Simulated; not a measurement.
# Ag4P6Li2As, PBE: a self-consistent calculation at fixed positions

Program: an electronic-structure code (development build), plane waves with its own PAW datasets. The cell is a crystal's, with a point defect. It was generated, and needn't be a real material.

## Input

Lengths are in Å, energies in eV and positions fractional. Keys for the starting density, mixing and convergence are left out.

```yaml
crystal:
  lattice:
    - [3.781439, 4.320551, 0.064633]
    - [3.802546, -4.339191, -0.090309]
    - [1.200083, -0.125836, -6.896849]
  atoms:
    - { symbol: Ag, position: [0.101963, 0.856394, 0.00474] }
    - { symbol: Ag, position: [0.866084, 0.203769, 0.489525] }
    - { symbol: Ag, position: [0.62816, 0.358828, 0.943535] }
    - { symbol: Ag, position: [0.360723, 0.647431, 0.419518] }
    - { symbol: P, position: [0.186244, 0.077444, 0.66167] }
    - { symbol: P, position: [0.108029, 0.178961, 0.182153] }
    - { symbol: P, position: [0.001911, 0.411484, 0.94301] }
    - { symbol: P, position: [0.463356, 0.047182, 0.461961] }
    - { symbol: P, position: [0.391319, 0.320422, 0.271861] }
    - { symbol: P, position: [0.35153, 0.407102, 0.747606] }
    - { symbol: Li, position: [0.601435, 0.910409, 0.922147] }
    - { symbol: Li, position: [0.866324, 0.564932, 0.424739] }
    - { symbol: As, position: [0.015296, 0.713658, 0.680614] }
kpoints:
  mp_grid: { grid: [3, 3, 3], shift: [0.5, 0.0, 0.0] }
magnetization:
  spin_polarized: false
scf:
  occupations: { method: fermi_dirac }
  lower_state_search: "off"
hamiltonian:
  pseudopotentials: { kind: paw }
  xc: pbe
basis:
  ecutwfc: 420
```

## Result

- Free energy: -40156.2158 eV per cell, -3088.9397 eV per atom (its zero depends on the PAW datasets)
- Energy extrapolated to zero smearing: -40156.1428 eV per cell
- Valence electrons: 127
- k-points at the start of the run: 14
- Spin: not polarised

Electrons near each atom are the smooth valence density's integral over a sphere (radii in Å: Ag 1.40, P 1.39, Li 1.40, As 1.40). The spheres may overlap, only waves up to 11 Å⁻¹ are summed, and the values aren't ionic charges.

| Atom | Electrons |
|---|---|
| Ag 1 | 18.22 |
| Ag 2 | 18.33 |
| Ag 3 | 18.58 |
| Ag 4 | 18.37 |
| P 5 | 5.34 |
| P 6 | 5.25 |
| P 7 | 5.23 |
| P 8 | 5.28 |
| P 9 | 5.48 |
| P 10 | 4.94 |
| Li 11 | 2.44 |
| Li 12 | 3.29 |
| As 13 | 14.44 |

Long-wave Fourier components of the smooth valence density, as its integral over the cell times exp(-iG·r), in electrons:

| h k l | d, Å | Re | Im |
|---|---|---|---|
| 0 0 1 | 6.889 | -5.98 | 8.63 |
| 1 0 0 | 5.658 | 14.4 | -8.37 |
| 0 1 0 | 5.650 | -8.06 | -1.16 |
| 0 1 1 | 4.746 | -1.02 | -2.70 |
| 1 0 1 | 4.627 | -7.65 | 12.9 |
| 1 -1 0 | 4.328 | -12.9 | -14.9 |
| 1 0 -1 | 4.156 | 5.99 | -8.67 |
| 0 1 -1 | 4.070 | 6.10 | 1.31 |
| 1 1 0 | 3.734 | 44.3 | 7.42 |
| 1 -1 -1 | 3.725 | -9.45 | -38.0 |
| 1 -1 1 | 3.607 | 29.6 | -42.1 |
| 1 1 1 | 3.553 | -8.55 | 2.35 |
| 0 0 2 | 3.445 | 37.2 | 15.8 |
| 0 1 2 | 3.168 | 9.83 | -19.6 |

This state isn't known to be the ground state.
